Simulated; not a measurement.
# O6W2, r2SCAN: a self-consistent calculation at fixed positions

Program: an electronic-structure code (development build), plane waves with its own PAW datasets. The cell is strained, with displaced atoms. It was generated, and needn't be a real material.

## Input

Lengths are in Å, energies in eV and positions fractional. Keys for the starting density, mixing and convergence are left out.

```yaml
crystal:
  lattice:
    - [5.25040101, 0.0753597, 0.02180313]
    - [0.0753597, 5.45211678, -0.02086754]
    - [0.01469102, -0.01406062, 3.6819924]
  atoms:
    - { symbol: O, position: [0.24855423, 0.25745575, 0.48416685] }
    - { symbol: O, position: [0.73925604, 0.75304385, 0.52087379] }
    - { symbol: W, position: [0.26125093, 0.26008804, 0.93454053] }
    - { symbol: W, position: [0.76210917, 0.74819446, 0.05107085] }
    - { symbol: O, position: [0.99730934, 0.01230658, 0.99365201] }
    - { symbol: O, position: [0.49850499, 0.01044521, 0.97918881] }
    - { symbol: O, position: [0.50774258, 0.49692113, 0.01594821] }
    - { symbol: O, position: [0.00687583, 0.50722881, 0.00325901] }
kpoints:
  mp_grid: { grid: [4, 4, 5], shift: [0.0, 0.0, 0.5] }
magnetization:
  spin_polarized: false
scf:
  occupations: { method: fermi_dirac }
  lower_state_search: "off"
hamiltonian:
  pseudopotentials: { kind: paw }
  xc: r2scan
basis:
  ecutwfc: 500
```

## Result

- Free energy: -24207.9839 eV per cell, -3025.9980 eV per atom (its zero depends on the PAW datasets)
- Energy extrapolated to zero smearing: -24207.9834 eV per cell
- Valence electrons: 64
- k-points at the start of the run: 42
- Spin: not polarised

Electrons near each atom are the smooth valence density's integral over a sphere (radii in Å: O 0.95, W 1.40). The spheres may overlap, only waves up to 11 Å⁻¹ are summed, and the values aren't ionic charges.

| Atom | Electrons |
|---|---|
| O 1 | 6.02 |
| O 2 | 5.96 |
| W 3 | 14.16 |
| W 4 | 13.75 |
| O 5 | 5.78 |
| O 6 | 5.86 |
| O 7 | 5.84 |
| O 8 | 5.92 |

Long-wave Fourier components of the smooth valence density, as the integral over the cell of the density times exp(-iG·r), in electrons:

| h k l | d, Å | Re | Im |
|---|---|---|---|
| 0 1 0 | 5.450 | -0.94 | -0.64 |
| 1 0 0 | 5.249 | -0.28 | 0.05 |
| 1 1 0 | 3.835 | -27.5 | 1.99 |
| 1 -1 0 | 3.728 | 27.1 | -0.40 |
| 0 0 1 | 3.682 | 25.9 | 1.14 |
| 0 1 -1 | 3.062 | -4.65 | -1.49 |
| 0 1 1 | 3.040 | 3.80 | 0.91 |
| 1 0 1 | 3.026 | 4.52 | -0.19 |
| 1 0 -1 | 3.002 | -3.76 | 0.76 |
| 0 2 0 | 2.725 | -4.23 | -0.23 |
| 1 1 1 | 2.657 | -3.33 | 0.07 |
| 1 1 -1 | 2.655 | -2.95 | 2.77 |
| 1 -1 1 | 2.635 | 2.94 | -1.41 |
| 2 0 0 | 2.624 | -3.79 | 0.69 |

This state isn't known to be the ground state.
